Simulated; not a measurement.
# SmNi3, r2SCAN: a self-consistent calculation at fixed positions

Program: an electronic-structure code (development build), plane waves with its own PAW datasets. The cell is a known structure type with other elements put in, at an estimated volume. It was generated, and needn't be a real material.

## Input

Lengths are in Å, energies in eV and positions fractional. Keys for the starting density, mixing and convergence are left out.

```yaml
crystal:
  lattice:
    - [3.770934, 0.0, 0.0]
    - [0.0, 3.770934, 0.0]
    - [0.0, 0.0, 3.770934]
  atoms:
    - { symbol: Sm, position: [0.0, 0.0, 0.0] }
    - { symbol: Ni, position: [0.0, 0.5, 0.5] }
    - { symbol: Ni, position: [0.5, 0.0, 0.5] }
    - { symbol: Ni, position: [0.5, 0.5, 0.0] }
kpoints:
  mp_grid: { grid: [5, 5, 5], shift: [0.0, 0.0, 0.0] }
magnetization:
  spin_polarized: false
scf:
  occupations: { method: methfessel_paxton, width: 0.0144 }
hamiltonian:
  pseudopotentials: { kind: paw }
  xc: r2scan
basis:
  ecutwfc: 500
```

## Result

- Free energy: -25788.9555 eV per cell, -6447.2389 eV per atom (its zero depends on the PAW datasets)
- Energy extrapolated to zero smearing: -25788.9556 eV per cell
- Valence electrons: 70
- k-points at the start of the run: 63 (the crystal's symmetry wasn't imposed)
- Spin: not polarised

Electrons near each atom are the smooth valence density's integral over a sphere (radii in Å: Sm 1.40, Ni 1.38). The spheres may overlap, only waves up to 11 Å⁻¹ are summed, and the values aren't ionic charges.

| Atom | Electrons |
|---|---|
| Sm 1 | 14.22 |
| Ni 2 | 17.85 |
| Ni 3 | 17.85 |
| Ni 4 | 17.85 |

Long-wave Fourier components of the smooth valence density, as its integral over the cell times exp(-iG·r), in electrons:

| h k l | d, Å | Re | Im |
|---|---|---|---|
| 0 0 1 | 3.771 | -4.46 | 0.00 |
| 0 1 0 | 3.771 | -4.46 | 0.00 |
| 1 0 0 | 3.771 | -4.46 | 0.00 |
| 0 1 1 | 2.667 | -5.22 | 0.00 |
| 0 1 -1 | 2.667 | -5.22 | 0.00 |
| 1 0 1 | 2.667 | -5.22 | 0.00 |
| 1 0 -1 | 2.667 | -5.22 | 0.00 |
| 1 1 0 | 2.667 | -5.22 | 0.00 |
| 1 -1 0 | 2.667 | -5.22 | 0.00 |
| 1 1 1 | 2.177 | 39.4 | 0.00 |
| 1 1 -1 | 2.177 | 39.4 | 0.00 |
| 1 -1 1 | 2.177 | 39.4 | 0.00 |
| 1 -1 -1 | 2.177 | 39.4 | 0.00 |
| 0 0 2 | 1.885 | 34.4 | 0.00 |

This state isn't known to be the ground state.
